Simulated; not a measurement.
# Sn7Pt2, HSE06: a self-consistent calculation at fixed positions

Program: an electronic-structure code (development build), plane waves with its own PAW datasets. The cell is a crystal's, with a point defect. It was generated, and needn't be a real material.

## Input

Lengths are in Å, energies in eV and positions fractional. Keys for the starting density, mixing and convergence are left out.

```yaml
crystal:
  lattice:
    - [-6.40535, 0.076037, 0.086121]
    - [0.076382, -6.368403, -0.005422]
    - [-0.114801, 3.189003, 5.849076]
  atoms:
    - { symbol: Sn, position: [0.824057, 0.771929, 0.20193] }
    - { symbol: Sn, position: [0.139762, 0.448441, 0.28048] }
    - { symbol: Sn, position: [0.668092, 0.289705, 0.216141] }
    - { symbol: Sn, position: [0.332283, 0.953162, 0.221058] }
    - { symbol: Pt, position: [0.022005, 0.987662, 0.963483] }
    - { symbol: Pt, position: [0.467831, 0.479046, 0.999815] }
    - { symbol: Sn, position: [0.677062, 0.705373, 0.766448] }
    - { symbol: Sn, position: [0.293943, 0.042543, 0.769072] }
    - { symbol: Sn, position: [0.809225, 0.193103, 0.766732] }
kpoints:
  mp_grid: { grid: [2, 2, 2], shift: [0, 0, 0] }
magnetization:
  spin_polarized: false
scf:
  occupations: { method: fermi_dirac }
hamiltonian:
  pseudopotentials: { kind: paw }
  xc: hse06
basis:
  ecutwfc: 420
```

## Result

The hybrid ran on the mesh above. Its free energy and density were then corrected to a 3×3×3 mesh, by adding the change that a PBE run showed between the two meshes.

- Free energy: -67248.4159 eV per cell, -7472.0462 eV per atom (its zero depends on the PAW datasets)
- Valence electrons: 134
- k-points at the start of the run: 8
- Spin: not polarised

Electrons near each atom are the smooth valence density's integral over a sphere (radii in Å: Sn 1.40, Pt 1.40). The spheres may overlap, only waves up to 11 Å⁻¹ are summed, and the values aren't ionic charges.

| Atom | Electrons |
|---|---|
| Sn 1 | 12.19 |
| Sn 2 | 12.14 |
| Sn 3 | 12.26 |
| Sn 4 | 12.18 |
| Pt 5 | 17.41 |
| Pt 6 | 17.12 |
| Sn 7 | 12.19 |
| Sn 8 | 12.51 |
| Sn 9 | 12.21 |

Long-wave Fourier components of the smooth valence density, as its integral over the cell times exp(-iG·r), in electrons:

| h k l | d, Å | Re | Im |
|---|---|---|---|
| 1 0 0 | 6.402 | -2.90 | 6.52 |
| 0 0 1 | 5.845 | 40.6 | -7.19 |
| 0 1 -1 | 5.594 | 2.96 | -15.4 |
| 0 1 0 | 5.589 | 10.9 | -3.66 |
| 1 0 1 | 4.375 | -10.1 | -0.78 |
| 1 -1 1 | 4.285 | 22.7 | 6.60 |
| 1 0 -1 | 4.261 | 4.95 | 1.98 |
| 1 -1 0 | 4.228 | 20.8 | -11.6 |
| 1 1 0 | 4.193 | 14.7 | -8.15 |
| 1 1 -1 | 4.144 | 7.44 | -8.27 |
| 0 1 -2 | 3.325 | -12.7 | 0.56 |
| 0 1 1 | 3.322 | 5.44 | 13.5 |
| 2 0 0 | 3.201 | -12.5 | 3.33 |
| 0 2 -1 | 3.183 | -12.3 | 6.74 |

This state isn't known to be the ground state.
